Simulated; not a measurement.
# Cd2Ni4O8, PBE +U: a self-consistent calculation at fixed positions

Program: an electronic-structure code (development build), plane waves with its own PAW datasets. The cell is a known structure type with other elements put in, at an estimated volume. It was generated, and needn't be a real material.

## Input

Lengths are in Å, energies in eV and positions fractional. Keys for the starting density, mixing and convergence are left out.

```yaml
crystal:
  lattice:
    - [0.0, 4.37270794, 4.37270794]
    - [4.37270794, 0.0, 4.37270794]
    - [4.37270794, 4.37270794, 0.0]
  atoms:
    - { symbol: Cd, position: [0.0, 0.0, 0.0] }
    - { symbol: Cd, position: [0.25, 0.25, 0.25] }
    - { symbol: Ni, position: [0.625, 0.625, 0.625] }
    - { symbol: Ni, position: [0.125, 0.625, 0.625] }
    - { symbol: Ni, position: [0.625, 0.625, 0.125] }
    - { symbol: Ni, position: [0.625, 0.125, 0.625] }
    - { symbol: O, position: [0.375, 0.375, 0.375] }
    - { symbol: O, position: [0.375, 0.875, 0.875] }
    - { symbol: O, position: [0.375, 0.375, 0.875] }
    - { symbol: O, position: [0.875, 0.375, 0.875] }
    - { symbol: O, position: [0.875, 0.375, 0.375] }
    - { symbol: O, position: [0.875, 0.875, 0.875] }
    - { symbol: O, position: [0.375, 0.875, 0.375] }
    - { symbol: O, position: [0.875, 0.875, 0.375] }
kpoints:
  mp_grid: { grid: [4, 4, 4], shift: [0.0, 0.0, 0.0] }
magnetization:
  spin_polarized: true
scf:
  occupations: { method: fermi_dirac, width: 0.01 }
hamiltonian:
  pseudopotentials: { kind: paw }
  xc: pbe
  hubbard:
    projectors: all-electron-ortho-atomic
    sites: [{ species: Ni, l: d, u_eff: 4.65 }]
basis:
  ecutwfc: 420
```

## Result

- Free energy: -44385.3987 eV per cell, -3170.3856 eV per atom (its zero depends on the PAW datasets)
- Energy extrapolated to zero smearing: -44385.3974 eV per cell
- Valence electrons: 160
- k-points at the start of the run: 8
- Spin: collinear
- Total spin moment of the cell: about 4.0 μB

Electrons near each atom are the smooth valence density's integral over a sphere (radii in Å: Cd 1.40, Ni 1.38, O 0.95). The spheres may overlap, only waves up to 11 Å⁻¹ are summed, and the values aren't ionic charges. The spin moments are the program's own, from other spheres that don't overlap.

| Atom | Electrons | Spin moment, μB |
|---|---|---|
| Cd 1 | 19.88 | -0.19 |
| Cd 2 | 19.88 | -0.19 |
| Ni 3 | 17.14 | 1.56 |
| Ni 4 | 17.14 | 1.56 |
| Ni 5 | 17.14 | 1.56 |
| Ni 6 | 17.14 | 1.56 |
| O 7 | 5.65 | -0.23 |
| O 8 | 5.65 | -0.23 |
| O 9 | 5.65 | -0.23 |
| O 10 | 5.65 | -0.23 |
| O 11 | 5.65 | -0.23 |
| O 12 | 5.65 | -0.23 |
| O 13 | 5.65 | -0.23 |
| O 14 | 5.65 | -0.23 |

Long-wave Fourier components of the smooth valence density, as its integral over the cell times exp(-iG·r), in electrons:

| h k l | d, Å | Re | Im |
|---|---|---|---|
| 0 0 1 | 5.049 | -5.54 | 5.54 |
| 0 1 0 | 5.049 | -5.54 | 5.54 |
| 1 0 0 | 5.049 | -5.54 | 5.54 |
| 1 1 1 | 5.049 | -5.54 | -5.54 |
| 0 1 -1 | 3.092 | 27.2 | 0.00 |
| 1 0 -1 | 3.092 | 27.2 | 0.00 |
| 1 1 2 | 3.092 | 27.2 | 0.00 |
| 1 2 1 | 3.092 | 27.2 | 0.00 |
| 1 -1 0 | 3.092 | 27.2 | 0.00 |
| 2 1 1 | 3.092 | 27.2 | 0.00 |
| 0 1 2 | 2.637 | 30.0 | 30.0 |
| 0 2 1 | 2.637 | 30.0 | 30.0 |
| 1 0 2 | 2.637 | 30.0 | 30.0 |
| 1 1 -1 | 2.637 | 30.0 | -30.0 |

This state isn't known to be the ground state.
